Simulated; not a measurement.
# CaSb2O6, r2SCAN: a self-consistent calculation at fixed positions

Program: an electronic-structure code (development build), plane waves with its own PAW datasets. The cell is a slab in vacuum. It was generated, and needn't be a real material.

## Input

Lengths are in Å, energies in eV and positions fractional. Keys for the starting density, mixing and convergence are left out.

```yaml
crystal:
  lattice:
    - [5.125032, 0.0, 0.0]
    - [-2.907671, 4.502987, 0.0]
    - [0.0, 0.0, 20.81548876]
  atoms:
    - { symbol: Ca, position: [0.984345, 0.966485, 0.59165023] }
    - { symbol: Sb, position: [0.367556, 0.669001, 0.45837252] }
    - { symbol: Sb, position: [0.707683, 0.353626, 0.46575331] }
    - { symbol: O, position: [0.35463, 0.983051, 0.40834977] }
    - { symbol: O, position: [0.010716, 0.395377, 0.41794311] }
    - { symbol: O, position: [0.657568, 0.611418, 0.41945496] }
    - { symbol: O, position: [0.020582, 0.592215, 0.51551421] }
    - { symbol: O, position: [0.631947, 0.95661, 0.51226962] }
    - { symbol: O, position: [0.436093, 0.420939, 0.5198457] }
kpoints:
  mp_grid: { grid: [4, 4, 1], shift: [0.0, 0.5, 0.0] }
magnetization:
  spin_polarized: false
scf:
  occupations: { method: fermi_dirac, width: 0.0209 }
  lower_state_search: "off"
hamiltonian:
  pseudopotentials: { kind: paw }
  xc: r2scan
efield:
  axis: 3
  dipole_correction: true
basis:
  ecutwfc: 500
```

## Result

- Free energy: -18224.8140 eV per cell, -2024.9793 eV per atom (its zero depends on the PAW datasets)
- Energy extrapolated to zero smearing: -18224.8069 eV per cell
- Valence electrons: 76
- k-points at the start of the run: 8
- Spin: not polarised

Electrons near each atom are the smooth valence density's integral over a sphere (radii in Å: Ca 1.40, Sb 1.40, O 0.95). The spheres may overlap, only waves up to 11 Å⁻¹ are summed, and the values aren't ionic charges.

| Atom | Electrons |
|---|---|
| Ca 1 | 8.21 |
| Sb 2 | 14.78 |
| Sb 3 | 14.98 |
| O 4 | 5.59 |
| O 5 | 6.04 |
| O 6 | 5.94 |
| O 7 | 5.99 |
| O 8 | 5.88 |
| O 9 | 5.80 |

Long-wave Fourier components of the smooth valence density, as its integral over the cell times exp(-iG·r), in electrons:

| h k l | d, Å | Re | Im |
|---|---|---|---|
| 0 0 1 | 20.816 | -70.1 | -9.17 |
| 0 0 2 | 10.408 | 54.7 | 16.6 |
| 0 0 3 | 6.939 | -34.6 | -20.7 |
| 0 0 4 | 5.204 | 15.4 | 20.7 |
| 1 -1 0 | 4.598 | -7.72 | 1.01 |
| 0 1 0 | 4.503 | -12.4 | 4.94 |
| 1 -1 1 | 4.490 | 8.12 | 6.31 |
| 1 -1 -1 | 4.490 | 7.98 | -8.99 |
| 0 1 1 | 4.401 | 12.9 | 2.58 |
| 0 1 -1 | 4.401 | 12.7 | -11.5 |
| 1 0 0 | 4.306 | -7.27 | 4.21 |
| 1 0 1 | 4.216 | 7.31 | 2.03 |
| 1 0 -1 | 4.216 | 8.24 | -10.6 |
| 1 -1 2 | 4.206 | -9.12 | -10.9 |

This state isn't known to be the ground state.
